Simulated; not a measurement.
# Ge2Ca2Mn2, a composed functional: a self-consistent calculation at fixed positions

Program: an electronic-structure code (development build), plane waves with its own PAW datasets. The cell is strained, with displaced atoms. It was generated, and needn't be a real material.

## Input

Lengths are in Å, energies in eV and positions fractional. Keys for the starting density, mixing and convergence are left out.

```yaml
crystal:
  lattice:
    - [4.303608, 0.030528, 0.012285]
    - [0.030528, 4.387771, -0.01567]
    - [0.020868, -0.026617, 7.260449]
  atoms:
    - { symbol: Ge, position: [0.995073, 0.50026, 0.720049] }
    - { symbol: Ge, position: [0.493359, 0.007536, 0.280255] }
    - { symbol: Ca, position: [0.997592, 0.505559, 0.157935] }
    - { symbol: Ca, position: [0.499674, 0.007526, 0.837616] }
    - { symbol: Mn, position: [0.008235, 0.993889, 0.999924] }
    - { symbol: Mn, position: [0.495829, 0.499787, 0.007115] }
kpoints:
  mp_grid: { grid: [3, 3, 2], shift: [0, 0, 0] }
magnetization:
  spin_polarized: false
scf:
  occupations: { method: fermi_dirac }
hamiltonian:
  pseudopotentials: { kind: paw }
  xc:
    exchange: pbe
    correlation: pbe
    exx: { coeff: 0.189, omega: 0.176 }
basis:
  ecutwfc: 420
```

## Result

The hybrid ran on the mesh above. Its free energy and density were then corrected to a 4×4×3 mesh, by adding the change that a PBE run showed between the two meshes.

- Free energy: -20012.6646 eV per cell, -3335.4441 eV per atom (its zero depends on the PAW datasets)
- Valence electrons: 78
- k-points at the start of the run: 10
- Spin: not polarised

Electrons near each atom are the smooth valence density's integral over a sphere (radii in Å: Ge 1.40, Ca 1.40, Mn 1.40). The spheres may overlap, only waves up to 11 Å⁻¹ are summed, and the values aren't ionic charges.

| Atom | Electrons |
|---|---|
| Ge 1 | 12.61 |
| Ge 2 | 12.62 |
| Ca 3 | 9.00 |
| Ca 4 | 8.94 |
| Mn 5 | 14.57 |
| Mn 6 | 14.57 |

Long-wave Fourier components of the smooth valence density, as the integral over the cell of the density times exp(-iG·r), in electrons:

| h k l | d, Å | Re | Im |
|---|---|---|---|
| 0 0 1 | 7.260 | 32.6 | -0.48 |
| 0 1 0 | 4.387 | -0.03 | -0.15 |
| 1 0 0 | 4.303 | 0.00 | -1.00 |
| 0 1 -1 | 3.767 | -0.11 | 10.0 |
| 0 1 1 | 3.743 | -0.24 | -9.04 |
| 1 0 1 | 3.711 | -0.52 | 9.71 |
| 1 0 -1 | 3.692 | 0.87 | -11.4 |
| 0 0 2 | 3.630 | -2.06 | -1.12 |
| 1 1 0 | 3.094 | -9.82 | 0.29 |
| 1 -1 0 | 3.051 | -9.60 | -2.42 |
| 1 1 -1 | 2.847 | 17.5 | 0.89 |
| 1 1 1 | 2.845 | 18.0 | -0.14 |
| 1 -1 1 | 2.822 | 17.3 | -1.30 |
| 0 1 -2 | 2.807 | -0.77 | -16.6 |

This state isn't known to be the ground state. Spin polarisation was switched off, and a magnetic state may lie much lower.
